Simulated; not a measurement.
# PdO2Ag2, a composed functional: a self-consistent calculation at fixed positions

Program: an electronic-structure code (development build), plane waves with its own PAW datasets. The cell is strained, with displaced atoms. It was generated, and needn't be a real material.

## Input

Lengths are in Å, energies in eV and positions fractional. Keys for the starting density, mixing and convergence are left out.

```yaml
crystal:
  lattice:
    - [0.003976, 3.045985, -0.001198]
    - [4.614638, 0.006022, 0.013296]
    - [2.294863, 1.527974, -4.988863]
  atoms:
    - { symbol: Pd, position: [0.002942, 0.010971, 0.005058] }
    - { symbol: O, position: [0.357924, 0.887759, 0.246341] }
    - { symbol: O, position: [0.59925, 0.137552, 0.724791] }
    - { symbol: Ag, position: [0.357229, 0.351197, 0.294546] }
    - { symbol: Ag, position: [0.667834, 0.648123, 0.729642] }
kpoints:
  mp_grid: { grid: [6, 4, 4], shift: [0.5, 0.5, 0.0] }
magnetization:
  spin_polarized: false
scf:
  occupations: { method: fermi_dirac }
  lower_state_search: "off"
hamiltonian:
  pseudopotentials: { kind: paw }
  xc: { exchange: r2scan, correlation: pbe }
basis:
  ecutwfc: 500
```

## Result

- Free energy: -23325.8088 eV per cell, -4665.1618 eV per atom (its zero depends on the PAW datasets)
- Energy extrapolated to zero smearing: -23325.8072 eV per cell
- Valence electrons: 68
- k-points at the start of the run: 48
- Spin: not polarised

Electrons near each atom are the smooth valence density's integral over a sphere (radii in Å: Pd 1.40, O 0.95, Ag 1.40). The spheres may overlap, only waves up to 11 Å⁻¹ are summed, and the values aren't ionic charges.

| Atom | Electrons |
|---|---|
| Pd 1 | 17.79 |
| O 2 | 5.72 |
| O 3 | 5.64 |
| Ag 4 | 17.94 |
| Ag 5 | 17.94 |

Long-wave Fourier components of the smooth valence density, as its integral over the cell times exp(-iG·r), in electrons:

| h k l | d, Å | Re | Im |
|---|---|---|---|
| 0 0 1 | 4.995 | 7.87 | -0.04 |
| 0 1 0 | 4.199 | 3.23 | -1.61 |
| 0 1 1 | 4.180 | 0.60 | 0.16 |
| 1 0 1 | 2.914 | -11.1 | 0.88 |
| 1 0 0 | 2.913 | -8.77 | 0.02 |
| 0 1 -1 | 2.708 | 25.5 | 2.31 |
| 0 1 2 | 2.693 | 23.8 | -5.06 |
| 1 1 1 | 2.545 | 23.9 | -5.68 |
| 1 -1 0 | 2.539 | 24.4 | -2.95 |
| 0 0 2 | 2.497 | -17.4 | 1.02 |
| 0 2 1 | 2.307 | 35.9 | -3.41 |
| 1 1 0 | 2.270 | 2.15 | -0.29 |
| 1 -1 1 | 2.267 | 6.40 | 0.89 |
| 1 1 2 | 2.265 | 8.55 | -0.74 |

This state isn't known to be the ground state.
